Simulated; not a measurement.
# Ir6Sn5Si2, BLYP: a self-consistent calculation at fixed positions

Program: an electronic-structure code (development build), plane waves with its own PAW datasets. The cell is a known structure type with other elements put in, then strained and with its atoms displaced. It was generated, and needn't be a real material.

## Input

Lengths are in Å, energies in eV and positions fractional. Keys for the starting density, mixing and convergence are left out.

```yaml
crystal:
  lattice:
    - [6.891185, -0.140725, -0.145705]
    - [-3.567464, 5.869356, -0.026158]
    - [-0.123643, -0.097016, 5.601001]
  atoms:
    - { symbol: Ir, position: [0.24654, 0.010765, 0.255569] }
    - { symbol: Ir, position: [0.743212, 0.738718, 0.737658] }
    - { symbol: Ir, position: [0.988001, 0.24675, 0.265282] }
    - { symbol: Ir, position: [0.238186, 0.004874, 0.753124] }
    - { symbol: Ir, position: [0.764057, 0.748816, 0.241503] }
    - { symbol: Ir, position: [0.99632, 0.24911, 0.755391] }
    - { symbol: Sn, position: [0.310338, 0.66591, 0.488524] }
    - { symbol: Sn, position: [0.658987, 0.315329, 0.491115] }
    - { symbol: Sn, position: [0.981556, 0.586297, 0.004511] }
    - { symbol: Sn, position: [0.58122, 0.004395, 0.998395] }
    - { symbol: Sn, position: [0.404626, 0.406171, 0.000225] }
    - { symbol: Si, position: [0.008048, 0.004087, 0.008211] }
    - { symbol: Si, position: [0.003706, 0.006492, 0.509338] }
kpoints:
  mp_grid: { grid: [3, 3, 3], shift: [0.0, 0.0, 0.5] }
magnetization:
  spin_polarized: false
scf:
  occupations: { method: fermi_dirac }
  lower_state_search: "off"
hamiltonian:
  pseudopotentials: { kind: paw }
  xc: blyp
basis:
  ecutwfc: 420
```

## Result

- Free energy: -103242.3135 eV per cell, -7941.7164 eV per atom (its zero depends on the PAW datasets)
- Energy extrapolated to zero smearing: -103242.2139 eV per cell
- Valence electrons: 180
- k-points at the start of the run: 14
- Spin: not polarised

Electrons near each atom are the smooth valence density's integral over a sphere (radii in Å: Ir 1.40, Sn 1.40, Si 1.40). The spheres may overlap, only waves up to 11 Å⁻¹ are summed, and the values aren't ionic charges.

| Atom | Electrons |
|---|---|
| Ir 1 | 16.62 |
| Ir 2 | 16.40 |
| Ir 3 | 16.48 |
| Ir 4 | 16.64 |
| Ir 5 | 16.56 |
| Ir 6 | 16.49 |
| Sn 7 | 12.24 |
| Sn 8 | 12.28 |
| Sn 9 | 12.44 |
| Sn 10 | 12.37 |
| Sn 11 | 12.51 |
| Si 12 | 6.16 |
| Si 13 | 6.11 |

Long-wave Fourier components of the smooth valence density, as its integral over the cell times exp(-iG·r), in electrons:

| h k l | d, Å | Re | Im |
|---|---|---|---|
| 1 -1 0 | 6.030 | 15.2 | -3.89 |
| 1 0 0 | 5.809 | 18.0 | 0.65 |
| 0 1 0 | 5.793 | 15.4 | -3.06 |
| 0 0 1 | 5.595 | 10.1 | -1.64 |
| 1 0 -1 | 4.146 | 1.05 | 1.73 |
| 1 -1 -1 | 4.143 | 5.85 | -3.29 |
| 0 1 -1 | 4.098 | 2.18 | 0.41 |
| 1 -1 1 | 4.061 | 3.68 | -0.05 |
| 0 1 1 | 3.954 | 1.91 | 0.40 |
| 1 0 1 | 3.923 | 1.80 | 0.34 |
| 2 -1 0 | 3.441 | -10.4 | 24.6 |
| 1 -2 0 | 3.431 | -12.9 | -28.1 |
| 1 1 0 | 3.308 | -12.5 | -25.1 |
| 2 -2 0 | 3.015 | -7.81 | -6.95 |

This state isn't known to be the ground state.
